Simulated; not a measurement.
# O4Cl2Cd2Bi2, PBE: a self-consistent calculation at fixed positions

Program: an electronic-structure code (development build), plane waves with its own PAW datasets. The cell is a crystal's, with a point defect. It was generated, and needn't be a real material.

## Input

Lengths are in Å, energies in eV and positions fractional. Keys for the starting density, mixing and convergence are left out.

```yaml
crystal:
  lattice:
    - [7.828719, -0.000384, 0.002492]
    - [-0.00021, 4.212625, -0.026511]
    - [-1.247562, -0.03796, 6.031481]
  atoms:
    - { symbol: O, position: [0.895927, 0.265945, 0.545127] }
    - { symbol: O, position: [0.121176, 0.731662, 0.485264] }
    - { symbol: O, position: [0.370794, 0.2261, 0.56075] }
    - { symbol: Cl, position: [0.567755, 0.738622, 0.415915] }
    - { symbol: Cl, position: [0.825729, 0.742334, 0.987984] }
    - { symbol: O, position: [0.216063, 0.275371, 0.001205] }
    - { symbol: Cd, position: [0.91977, 0.705275, 0.659395] }
    - { symbol: Cd, position: [0.094297, 0.249773, 0.35545] }
    - { symbol: Bi, position: [0.622818, 0.259536, 0.295317] }
    - { symbol: Bi, position: [0.394592, 0.818068, 0.696916] }
kpoints:
  mp_grid: { grid: [3, 4, 3], shift: [0.0, 0.0, 0.5] }
magnetization:
  spin_polarized: false
scf:
  occupations: { method: fermi_dirac, width: 0.0496 }
  lower_state_search: "off"
hamiltonian:
  pseudopotentials: { kind: paw }
  xc: pbe
total_charge: 2
basis:
  ecutwfc: 420
```

## Result

- Free energy: -45737.5038 eV per cell, -4573.7504 eV per atom (its zero depends on the PAW datasets)
- Energy extrapolated to zero smearing: -45737.4356 eV per cell
- Valence electrons: 106
- k-points at the start of the run: 19
- Spin: not polarised

Electrons near each atom are the smooth valence density's integral over a sphere (radii in Å: O 0.95, Cl 1.28, Cd 1.40, Bi 1.40). The spheres may overlap, only waves up to 11 Å⁻¹ are summed, and the values aren't ionic charges.

| Atom | Electrons |
|---|---|
| O 1 | 5.57 |
| O 2 | 5.55 |
| O 3 | 5.66 |
| Cl 4 | 6.58 |
| Cl 5 | 6.14 |
| O 6 | 5.17 |
| Cd 7 | 18.96 |
| Cd 8 | 18.62 |
| Bi 9 | 12.73 |
| Bi 10 | 12.85 |

Long-wave Fourier components of the smooth valence density, as its integral over the cell times exp(-iG·r), in electrons:

| h k l | d, Å | Re | Im |
|---|---|---|---|
| 1 0 0 | 7.667 | 15.1 | -2.53 |
| 0 0 1 | 6.032 | -37.5 | 1.49 |
| 1 0 -1 | 5.289 | -8.92 | 0.62 |
| 1 0 1 | 4.334 | -8.00 | 5.72 |
| 0 1 0 | 4.212 | -2.54 | -2.07 |
| 2 0 0 | 3.833 | 13.6 | 1.76 |
| 1 -1 0 | 3.696 | 3.73 | -5.00 |
| 1 1 0 | 3.688 | -18.8 | -4.55 |
| 2 0 -1 | 3.580 | 25.1 | -1.43 |
| 0 1 -1 | 3.474 | 35.0 | 0.70 |
| 0 1 1 | 3.433 | -33.3 | 2.34 |
| 1 1 -1 | 3.310 | 5.14 | 12.0 |
| 1 -1 -1 | 3.280 | -5.44 | 6.22 |
| 1 -1 1 | 3.037 | 19.4 | -4.23 |

This state isn't known to be the ground state.
